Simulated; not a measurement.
# Pb4RuSi2S7, LDA: a self-consistent calculation at fixed positions

Program: an electronic-structure code (development build), plane waves with its own PAW datasets. The cell is a slab in vacuum. It was generated, and needn't be a real material.

## Input

Lengths are in Å, energies in eV and positions fractional. Keys for the starting density, mixing and convergence are left out.

```yaml
crystal:
  lattice:
    - [8.803055, 0.0, 0.0]
    - [0.903048, -6.781676, 0.0]
    - [0.0, 0.0, 21.59044582]
  atoms:
    - { symbol: Pb, position: [0.893743, 0.20305, 0.52447879] }
    - { symbol: Pb, position: [0.145559, 0.515414, 0.42278082] }
    - { symbol: Ru, position: [0.050773, 0.671917, 0.59312651] }
    - { symbol: Pb, position: [0.565123, 0.275708, 0.39369266] }
    - { symbol: Pb, position: [0.481861, 0.435507, 0.56237812] }
    - { symbol: Si, position: [0.732262, 0.738148, 0.45360817] }
    - { symbol: Si, position: [0.307297, 0.977988, 0.48909114] }
    - { symbol: S, position: [0.699355, 0.214486, 0.60630734] }
    - { symbol: S, position: [0.367591, 0.285074, 0.47110674] }
    - { symbol: S, position: [0.794152, 0.045426, 0.43227415] }
    - { symbol: S, position: [0.219988, 0.842152, 0.40163886] }
    - { symbol: S, position: [0.93433, 0.541372, 0.49922324] }
    - { symbol: S, position: [0.125347, 0.995108, 0.56239804] }
    - { symbol: S, position: [0.529585, 0.772806, 0.5256603] }
kpoints:
  mp_grid: { grid: [2, 3, 1], shift: [0.5, 0.0, 0.0] }
magnetization:
  spin_polarized: true
scf:
  occupations: { method: fermi_dirac }
hamiltonian:
  pseudopotentials: { kind: paw }
  xc: lda
efield:
  axis: 3
  dipole_correction: true
  amplitude: 0.027
basis:
  ecutwfc: 420
```

## Result

- Free energy: -59464.4972 eV per cell, -4247.4641 eV per atom (its zero depends on the PAW datasets)
- Energy extrapolated to zero smearing: -59464.3533 eV per cell
- Valence electrons: 122
- k-points at the start of the run: 3
- Spin: collinear
- Total spin moment of the cell: about 2.2 μB

Electrons near each atom are the smooth valence density's integral over a sphere (radii in Å: Pb 1.40, Ru 1.40, Si 1.40, S 1.32). The spheres may overlap, only waves up to 11 Å⁻¹ are summed, and the values aren't ionic charges. The spin moments are the program's own, from other spheres that don't overlap.

| Atom | Electrons | Spin moment, μB |
|---|---|---|
| Pb 1 | 12.29 | 0.00 |
| Pb 2 | 12.15 | 0.00 |
| Ru 3 | 14.71 | 1.61 |
| Pb 4 | 12.09 | 0.01 |
| Pb 5 | 12.14 | 0.00 |
| Si 6 | 3.20 | 0.00 |
| Si 7 | 3.41 | -0.01 |
| S 8 | 5.28 | 0.01 |
| S 9 | 5.58 | 0.00 |
| S 10 | 5.39 | 0.00 |
| S 11 | 5.29 | -0.01 |
| S 12 | 5.51 | 0.02 |
| S 13 | 5.38 | 0.04 |
| S 14 | 5.32 | 0.01 |

Long-wave Fourier components of the smooth valence density, as its integral over the cell times exp(-iG·r), in electrons:

| h k l | d, Å | Re | Im |
|---|---|---|---|
| 0 0 1 | 21.590 | -108 | -0.31 |
| 0 0 2 | 10.795 | 71.9 | -0.89 |
| 1 0 0 | 8.726 | 6.63 | -2.60 |
| 1 0 1 | 8.090 | -9.10 | 9.30 |
| 1 0 -1 | 8.090 | -4.14 | -5.06 |
| 0 0 3 | 7.197 | -28.3 | 3.92 |
| 1 0 2 | 6.786 | 10.3 | -11.1 |
| 1 0 -2 | 6.786 | 2.27 | 9.88 |
| 0 1 0 | 6.782 | -16.6 | -11.4 |
| 0 1 1 | 6.470 | 8.56 | 8.80 |
| 0 1 -1 | 6.470 | 20.4 | 11.6 |
| 0 1 2 | 5.742 | 0.29 | -5.00 |
| 0 1 -2 | 5.742 | -17.5 | -9.59 |
| 1 1 0 | 5.734 | 19.5 | 28.7 |

This state isn't known to be the ground state.
